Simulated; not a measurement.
# Tl3Pd3Gd3, PBE +U: a self-consistent calculation at fixed positions

Program: an electronic-structure code (development build), plane waves with its own PAW datasets. The cell matches entry 1523616 of the Crystallography Open Database, at 1.031 times its volume per atom.

## Input

Lengths are in Å, energies in eV and positions fractional. Keys for the starting density, mixing and convergence are left out.

```yaml
crystal:
  lattice:
    - [7.84564045, 0.0, 0.0]
    - [-3.92282022, 6.79452062, 0.0]
    - [0.0, 0.0, 3.84604084]
  atoms:
    - { symbol: Tl, position: [0.245, 0.0, 0.0] }
    - { symbol: Tl, position: [0.755, 0.755, 0.0] }
    - { symbol: Tl, position: [0.0, 0.245, 0.0] }
    - { symbol: Pd, position: [0.0, 0.0, 0.5] }
    - { symbol: Pd, position: [0.3333, 0.6667, 0.0] }
    - { symbol: Pd, position: [0.6667, 0.3333, 0.0] }
    - { symbol: Gd, position: [0.585, 0.0, 0.5] }
    - { symbol: Gd, position: [0.415, 0.415, 0.5] }
    - { symbol: Gd, position: [0.0, 0.585, 0.5] }
kpoints:
  mp_grid: { grid: [3, 3, 5], shift: [0.0, 0.0, 0.0] }
magnetization:
  spin_polarized: true
scf:
  occupations: { method: fermi_dirac, width: 0.0197 }
hamiltonian:
  pseudopotentials: { kind: paw }
  xc: pbe
  hubbard:
    projectors: all-electron-ortho-atomic
    sites: [{ species: Gd, l: f, u_eff: 3.57 }]
basis:
  ecutwfc: 420
```

## Result

- Free energy: -83252.7565 eV per cell, -9250.3063 eV per atom (its zero depends on the PAW datasets)
- Energy extrapolated to zero smearing: -83252.7533 eV per cell
- Valence electrons: 147
- k-points at the start of the run: 23 (the crystal's symmetry wasn't imposed)
- Spin: collinear
- Total spin moment of the cell: about 22.5 μB

Electrons near each atom are the smooth valence density's integral over a sphere (radii in Å: Tl 1.40, Pd 1.40, Gd 1.40). The spheres may overlap, only waves up to 11 Å⁻¹ are summed, and the values aren't ionic charges. The spin moments are the program's own, from other spheres that don't overlap.

| Atom | Electrons | Spin moment, μB |
|---|---|---|
| Tl 1 | 11.45 | 0.02 |
| Tl 2 | 11.45 | 0.02 |
| Tl 3 | 11.45 | 0.02 |
| Pd 4 | 17.47 | 0.04 |
| Pd 5 | 17.30 | 0.00 |
| Pd 6 | 17.30 | 0.00 |
| Gd 7 | 15.65 | 7.14 |
| Gd 8 | 15.65 | 7.14 |
| Gd 9 | 15.65 | 7.14 |

Long-wave Fourier components of the smooth valence density, as its integral over the cell times exp(-iG·r), in electrons:

| h k l | d, Å | Re | Im |
|---|---|---|---|
| 1 0 0 | 6.795 | 0.65 | 0.00 |
| 1 -1 0 | 6.795 | 0.64 | 0.00 |
| 0 1 0 | 6.795 | 0.65 | 0.00 |
| 2 -1 0 | 3.923 | 17.7 | -6.78 |
| 1 1 0 | 3.923 | 17.7 | 6.78 |
| 1 -2 0 | 3.923 | 17.7 | 6.78 |
| 0 0 1 | 3.846 | 2.47 | 0.00 |
| 2 0 0 | 3.397 | 14.6 | 0.00 |
| 2 -2 0 | 3.397 | 14.6 | 0.00 |
| 0 2 0 | 3.397 | 14.6 | 0.00 |
| 1 0 1 | 3.347 | -9.00 | 0.00 |
| 1 0 -1 | 3.347 | -9.00 | 0.00 |
| 1 -1 1 | 3.347 | -9.01 | 0.00 |
| 1 -1 -1 | 3.347 | -9.01 | 0.00 |

This state isn't known to be the ground state.
